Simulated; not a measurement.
# Dy2Sb4Ag2, r2SCAN +U: a self-consistent calculation at fixed positions

Program: an electronic-structure code (development build), plane waves with its own PAW datasets. The cell is strained, with displaced atoms. It was generated, and needn't be a real material.

## Input

Lengths are in Å, energies in eV and positions fractional. Keys for the starting density, mixing and convergence are left out.

```yaml
crystal:
  lattice:
    - [4.174254, -0.049247, -0.016627]
    - [-0.049247, 4.102809, -0.044565]
    - [-0.040751, -0.109223, 10.465511]
  atoms:
    - { symbol: Dy, position: [0.257447, 0.243933, 0.271582], spin: 5.0 }
    - { symbol: Dy, position: [0.733421, 0.741122, 0.728762], spin: -5.0 }
    - { symbol: Sb, position: [0.247087, 0.254818, 0.807112] }
    - { symbol: Sb, position: [0.731262, 0.738741, 0.186031] }
    - { symbol: Ag, position: [0.728148, 0.286288, 0.995942] }
    - { symbol: Ag, position: [0.266457, 0.766791, 0.010044] }
    - { symbol: Sb, position: [0.72531, 0.275028, 0.491655] }
    - { symbol: Sb, position: [0.260797, 0.7306, 0.501936] }
kpoints:
  mp_grid: { grid: [4, 5, 2], shift: [0.0, 0.5, 0.5] }
magnetization:
  spin_polarized: true
scf:
  occupations: { method: gaussian, width: 0.083 }
hamiltonian:
  pseudopotentials: { kind: paw }
  xc: r2scan
  hubbard:
    projectors: all-electron-ortho-atomic
    sites: [{ species: Dy, l: f, u_eff: 3.23 }]
basis:
  ecutwfc: 500
```

## Result

- Free energy: -62444.8717 eV per cell, -7805.6090 eV per atom (its zero depends on the PAW datasets)
- Energy extrapolated to zero smearing: -62444.8677 eV per cell
- Valence electrons: 138
- k-points at the start of the run: 20
- Spin: collinear
- Total spin moment of the cell: about 0.0 μB

Electrons near each atom are the smooth valence density's integral over a sphere (radii in Å: Dy 1.40, Sb 1.40, Ag 1.40). The spheres may overlap, only waves up to 11 Å⁻¹ are summed, and the values aren't ionic charges. The spin moments are the program's own, from other spheres that don't overlap.

| Atom | Electrons | Spin moment, μB |
|---|---|---|
| Dy 1 | 17.81 | 5.04 |
| Dy 2 | 17.79 | -5.03 |
| Sb 3 | 13.33 | 0.02 |
| Sb 4 | 13.38 | -0.02 |
| Ag 5 | 18.17 | 0.00 |
| Ag 6 | 18.17 | 0.00 |
| Sb 7 | 13.31 | -0.01 |
| Sb 8 | 13.31 | -0.01 |

Long-wave Fourier components of the smooth valence density, as its integral over the cell times exp(-iG·r), in electrons:

| h k l | d, Å | Re | Im |
|---|---|---|---|
| 0 0 1 | 10.463 | 13.6 | -1.03 |
| 0 0 2 | 5.232 | 7.21 | -0.94 |
| 1 0 0 | 4.173 | -9.55 | -0.33 |
| 0 1 0 | 4.101 | -6.28 | 0.32 |
| 1 0 -1 | 3.887 | 8.34 | -0.12 |
| 1 0 1 | 3.865 | -10.9 | 1.17 |
| 0 1 -1 | 3.846 | 9.23 | 1.75 |
| 0 1 1 | 3.791 | -7.59 | -0.42 |
| 0 0 3 | 3.488 | 0.60 | -3.98 |
| 1 0 -2 | 3.276 | -19.4 | -0.52 |
| 0 1 -2 | 3.262 | -27.1 | 0.69 |
| 1 0 2 | 3.249 | 13.8 | 1.60 |
| 0 1 2 | 3.195 | 20.1 | 0.99 |
| 1 -1 0 | 2.961 | 0.87 | -5.18 |

This state isn't known to be the ground state. An open f shell has many self-consistent states, and a run often ends in a higher one.
